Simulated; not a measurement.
# CsSbF6, PBE with spin-orbit coupling: a self-consistent calculation at fixed positions

Program: an electronic-structure code (development build), plane waves with its own PAW datasets. The cell is a known structure type with other elements put in, at an estimated volume, with no exact symmetry. It was generated, and needn't be a real material.

## Input

Lengths are in Å, energies in eV and positions fractional. Keys for the starting density, mixing and convergence are left out.

```yaml
crystal:
  lattice:
    - [4.00429548, 2.34092426, 2.7030019]
    - [-4.15406605, 2.3951789, 2.8729932]
    - [-0.02789931, -4.59317523, 2.66956826]
  atoms:
    - { symbol: Cs, position: [0.515324, 0.517423, 0.50684] }
    - { symbol: Sb, position: [0.012226, 0.019565, 0.990721] }
    - { symbol: F, position: [0.175202, 0.285924, 0.912089] }
    - { symbol: F, position: [0.917575, 0.205921, 0.323775] }
    - { symbol: F, position: [0.294445, 0.901433, 0.200384] }
    - { symbol: F, position: [0.780832, 0.73447, 0.107882] }
    - { symbol: F, position: [0.076362, 0.801085, 0.724075] }
    - { symbol: F, position: [0.733312, 0.097105, 0.82764] }
kpoints:
  mp_grid: { grid: [4, 3, 4], shift: [0.5, 0.5, 0.5] }
magnetization:
  noncollinear: true
  spin_orbit: true
scf:
  occupations: { method: fermi_dirac, width: 0.0173 }
hamiltonian:
  pseudopotentials: { kind: paw_fr }
  xc: pbe
basis:
  ecutwfc: 420
```

## Result

- Free energy: -17014.5537 eV per cell, -2126.8192 eV per atom (its zero depends on the PAW datasets)
- Energy extrapolated to zero smearing: -17014.5537 eV per cell
- Valence electrons: 66
- k-points at the start of the run: 24
- Spin: spinor wavefunctions, with every site's spin moment under 0.01 μB

Electrons near each atom are the smooth valence density's integral over a sphere (radii in Å: Cs 1.40, Sb 1.40, F 0.96). The spheres may overlap, only waves up to 11 Å⁻¹ are summed, and the values aren't ionic charges.

| Atom | Electrons |
|---|---|
| Cs 1 | 6.69 |
| Sb 2 | 14.52 |
| F 3 | 6.81 |
| F 4 | 6.65 |
| F 5 | 6.68 |
| F 6 | 6.66 |
| F 7 | 6.75 |
| F 8 | 6.83 |

Long-wave Fourier components of the smooth valence density, as its integral over the cell times exp(-iG·r), in electrons:

| h k l | d, Å | Re | Im |
|---|---|---|---|
| 0 1 0 | 5.514 | 18.2 | -0.61 |
| 1 0 0 | 5.283 | 19.0 | 0.80 |
| 0 0 1 | 5.228 | 17.5 | 0.27 |
| 1 -1 0 | 4.076 | 14.6 | 3.45 |
| 0 1 -1 | 4.053 | 13.7 | -0.99 |
| 1 0 -1 | 4.010 | 13.0 | -3.71 |
| 1 1 0 | 3.598 | 15.3 | -4.08 |
| 0 1 1 | 3.579 | 17.2 | -0.66 |
| 1 0 1 | 3.478 | 13.8 | 1.71 |
| 1 1 -1 | 3.244 | 11.5 | -2.41 |
| 1 -1 -1 | 3.242 | 10.8 | 0.70 |
| 1 -1 1 | 3.188 | 11.5 | 2.38 |
| 0 2 0 | 2.757 | -4.63 | -0.84 |
| 1 1 1 | 2.745 | -17.8 | 2.01 |

This state isn't known to be the ground state.
